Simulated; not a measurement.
# AlFe3, r2SCAN: a self-consistent calculation at fixed positions

Program: an electronic-structure code (development build), plane waves with its own PAW datasets. The cell is a known structure type with other elements put in, then strained and with its atoms displaced. It was generated, and needn't be a real material.

## Input

Lengths are in Å, energies in eV and positions fractional. Keys for the starting density, mixing and convergence are left out.

```yaml
crystal:
  lattice:
    - [-0.014874, 3.995318, -0.055593]
    - [4.037342, -0.014874, 0.037038]
    - [1.97535, 2.044084, -3.81055]
  atoms:
    - { symbol: Al, position: [0.005899, 0.034023, 0.96957] }
    - { symbol: Fe, position: [0.510599, 0.42997, 0.060554] }
    - { symbol: Fe, position: [0.207293, 0.814105, 0.472929] }
    - { symbol: Fe, position: [0.768061, 0.23501, 0.435275] }
kpoints:
  mp_grid: { grid: [5, 5, 5], shift: [0.5, 0.0, 0.5] }
magnetization:
  spin_polarized: false
scf:
  occupations: { method: cold, width: 0.0694 }
  lower_state_search: "off"
hamiltonian:
  pseudopotentials: { kind: paw }
  xc: r2scan
basis:
  ecutwfc: 500
```

## Result

- Free energy: -13993.2105 eV per cell, -3498.3026 eV per atom (its zero depends on the PAW datasets)
- Energy extrapolated to zero smearing: -13993.2091 eV per cell
- Valence electrons: 51
- k-points at the start of the run: 63
- Spin: not polarised

Electrons near each atom are the smooth valence density's integral over a sphere (radii in Å: Al 1.40, Fe 1.40). The spheres may overlap, only waves up to 11 Å⁻¹ are summed, and the values aren't ionic charges.

| Atom | Electrons |
|---|---|
| Al 1 | 2.07 |
| Fe 2 | 15.61 |
| Fe 3 | 15.55 |
| Fe 4 | 15.60 |

Long-wave Fourier components of the smooth valence density, as its integral over the cell times exp(-iG·r), in electrons:

| h k l | d, Å | Re | Im |
|---|---|---|---|
| 0 0 1 | 3.800 | -11.5 | -11.9 |
| 0 1 0 | 3.593 | -4.29 | -6.52 |
| 1 0 1 | 3.577 | -12.1 | 4.91 |
| 0 1 1 | 3.538 | -20.5 | -2.00 |
| 1 0 0 | 3.495 | -6.79 | 1.18 |
| 1 -1 0 | 2.849 | -9.50 | -9.97 |
| 1 1 1 | 2.829 | -9.84 | -4.69 |
| 1 -1 1 | 2.317 | 21.6 | 1.60 |
| 1 1 2 | 2.277 | 24.3 | 5.06 |
| 1 1 0 | 2.262 | 27.2 | 1.96 |
| 1 -1 -1 | 2.244 | 24.7 | -2.06 |
| 1 0 2 | 2.167 | -6.81 | 6.19 |
| 0 1 -1 | 2.164 | -8.26 | -5.59 |
| 0 1 2 | 2.128 | -0.96 | 6.21 |

This state isn't known to be the ground state.
